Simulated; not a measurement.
# La2Ir6B4, a composed functional: a self-consistent calculation at fixed positions

Program: an electronic-structure code (development build), plane waves with its own PAW datasets. The cell is a crystal's, with a point defect. It was generated, and needn't be a real material.

## Input

Lengths are in Å, energies in eV and positions fractional. Keys for the starting density, mixing and convergence are left out.

```yaml
crystal:
  lattice:
    - [5.624247, -0.018382, -0.004025]
    - [-2.830305, 4.887861, 3.162438]
    - [-0.004525, -0.046559, 6.392577]
  atoms:
    - { symbol: La, position: [0.994222, 0.992885, 0.00428] }
    - { symbol: La, position: [0.997121, 0.995486, 0.502938] }
    - { symbol: Ir, position: [0.492069, 0.997462, 0.250888] }
    - { symbol: Ir, position: [0.501769, 0.002831, 0.738726] }
    - { symbol: Ir, position: [0.498837, 0.503499, 0.001582] }
    - { symbol: Ir, position: [0.48684, 0.492934, 0.500304] }
    - { symbol: B, position: [0.990921, 0.484094, 0.010136] }
    - { symbol: Ir, position: [0.001916, 0.49456, 0.495529] }
    - { symbol: B, position: [0.340593, 0.66237, 0.173685] }
    - { symbol: B, position: [0.328344, 0.66336, 0.664229] }
    - { symbol: Ir, position: [0.678435, 0.344389, 0.324845] }
    - { symbol: B, position: [0.667167, 0.325344, 0.835861] }
kpoints:
  mp_grid: { grid: [4, 4, 4], shift: [0.5, 0.0, 0.5] }
magnetization:
  spin_polarized: false
scf:
  occupations: { method: fermi_dirac }
  lower_state_search: "off"
hamiltonian:
  pseudopotentials: { kind: paw }
  xc: { exchange: r2scan, correlation: pbe }
basis:
  ecutwfc: 500
```

## Result

- Free energy: -84832.4240 eV per cell, -7069.3687 eV per atom (its zero depends on the PAW datasets)
- Energy extrapolated to zero smearing: -84832.3011 eV per cell
- Valence electrons: 136
- k-points at the start of the run: 32
- Spin: not polarised

Electrons near each atom are the smooth valence density's integral over a sphere (radii in Å: La 1.40, Ir 1.40, B 1.15). The spheres may overlap, only waves up to 11 Å⁻¹ are summed, and the values aren't ionic charges.

| Atom | Electrons |
|---|---|
| La 1 | 8.29 |
| La 2 | 8.30 |
| Ir 3 | 16.36 |
| Ir 4 | 16.35 |
| Ir 5 | 16.35 |
| Ir 6 | 16.42 |
| B 7 | 2.44 |
| Ir 8 | 16.52 |
| B 9 | 2.92 |
| B 10 | 2.86 |
| Ir 11 | 17.46 |
| B 12 | 2.78 |

Long-wave Fourier components of the smooth valence density, as its integral over the cell times exp(-iG·r), in electrons:

| h k l | d, Å | Re | Im |
|---|---|---|---|
| 0 0 1 | 5.391 | -18.4 | -11.5 |
| 0 1 1 | 5.319 | 5.70 | 12.3 |
| 0 1 0 | 4.902 | -12.5 | -10.1 |
| 1 -1 0 | 4.892 | -11.8 | -8.83 |
| 1 0 0 | 4.865 | -33.9 | 9.02 |
| 1 -1 -1 | 4.226 | 23.0 | -1.59 |
| 1 0 1 | 4.219 | 0.10 | 0.98 |
| 1 -1 1 | 3.221 | 4.77 | 7.25 |
| 1 0 -1 | 3.208 | -13.5 | -5.70 |
| 0 1 2 | 3.196 | -30.3 | -1.93 |
| 1 -2 -1 | 3.193 | -13.0 | 8.01 |
| 1 1 1 | 3.175 | 3.42 | -8.50 |
| 0 1 -1 | 2.927 | 15.7 | -0.87 |
| 0 2 1 | 2.892 | -0.08 | -2.93 |

This state isn't known to be the ground state.
